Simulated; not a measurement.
# Bi2F2Cl2, revPBE with spin-orbit coupling: a self-consistent calculation at fixed positions

Program: an electronic-structure code (development build), plane waves with its own PAW datasets. The cell is a known structure type with other elements put in, then strained and with its atoms displaced. It was generated, and needn't be a real material.

## Input

Lengths are in Å, energies in eV and positions fractional. Keys for the starting density, mixing and convergence are left out.

```yaml
crystal:
  lattice:
    - [3.912235, -0.095599, 0.059739]
    - [-0.095599, 3.911697, 0.187953]
    - [0.113181, 0.356096, 7.764096]
  atoms:
    - { symbol: Bi, position: [0.079219, 0.490995, 0.182239] }
    - { symbol: Bi, position: [0.545926, 0.038403, 0.818182] }
    - { symbol: F, position: [0.038549, 0.025064, 0.005499] }
    - { symbol: F, position: [0.479397, 0.544799, 0.006926] }
    - { symbol: Cl, position: [0.007323, 0.473987, 0.608862] }
    - { symbol: Cl, position: [0.439308, 0.927389, 0.328273] }
kpoints:
  mp_grid: { grid: [5, 5, 3], shift: [0.5, 0.5, 0.5] }
magnetization:
  noncollinear: true
  spin_orbit: true
scf:
  occupations: { method: fermi_dirac }
hamiltonian:
  pseudopotentials: { kind: paw_fr }
  xc: revpbe
basis:
  ecutwfc: 420
```

## Result

- Free energy: -28682.8437 eV per cell, -4780.4739 eV per atom (its zero depends on the PAW datasets)
- Energy extrapolated to zero smearing: -28682.7885 eV per cell
- Valence electrons: 58
- k-points at the start of the run: 38
- Spin: spinor wavefunctions, with every site's spin moment under 0.01 μB

Electrons near each atom are the smooth valence density's integral over a sphere (radii in Å: Bi 1.40, F 0.96, Cl 1.28). The spheres may overlap, only waves up to 11 Å⁻¹ are summed, and the values aren't ionic charges.

| Atom | Electrons |
|---|---|
| Bi 1 | 12.83 |
| Bi 2 | 12.73 |
| F 3 | 6.73 |
| F 4 | 6.78 |
| Cl 5 | 6.19 |
| Cl 6 | 6.26 |

Long-wave Fourier components of the smooth valence density, as its integral over the cell times exp(-iG·r), in electrons:

| h k l | d, Å | Re | Im |
|---|---|---|---|
| 0 0 1 | 7.735 | 16.5 | -2.02 |
| 1 0 0 | 3.907 | -0.59 | -6.03 |
| 0 1 0 | 3.895 | -0.51 | -0.93 |
| 0 0 2 | 3.867 | -2.54 | -1.64 |
| 0 1 1 | 3.620 | 5.38 | 9.74 |
| 1 0 1 | 3.535 | -9.63 | -11.0 |
| 1 0 -1 | 3.442 | 5.62 | 7.01 |
| 0 1 -1 | 3.354 | -1.95 | -10.7 |
| 0 1 2 | 2.885 | -2.56 | 18.1 |
| 1 -1 0 | 2.832 | -9.96 | 6.78 |
| 1 0 2 | 2.796 | -0.89 | -15.9 |
| 1 0 -2 | 2.704 | 5.74 | 14.5 |
| 1 -1 -1 | 2.698 | 5.16 | 3.18 |
| 1 1 0 | 2.691 | -7.51 | 1.07 |

This state isn't known to be the ground state.
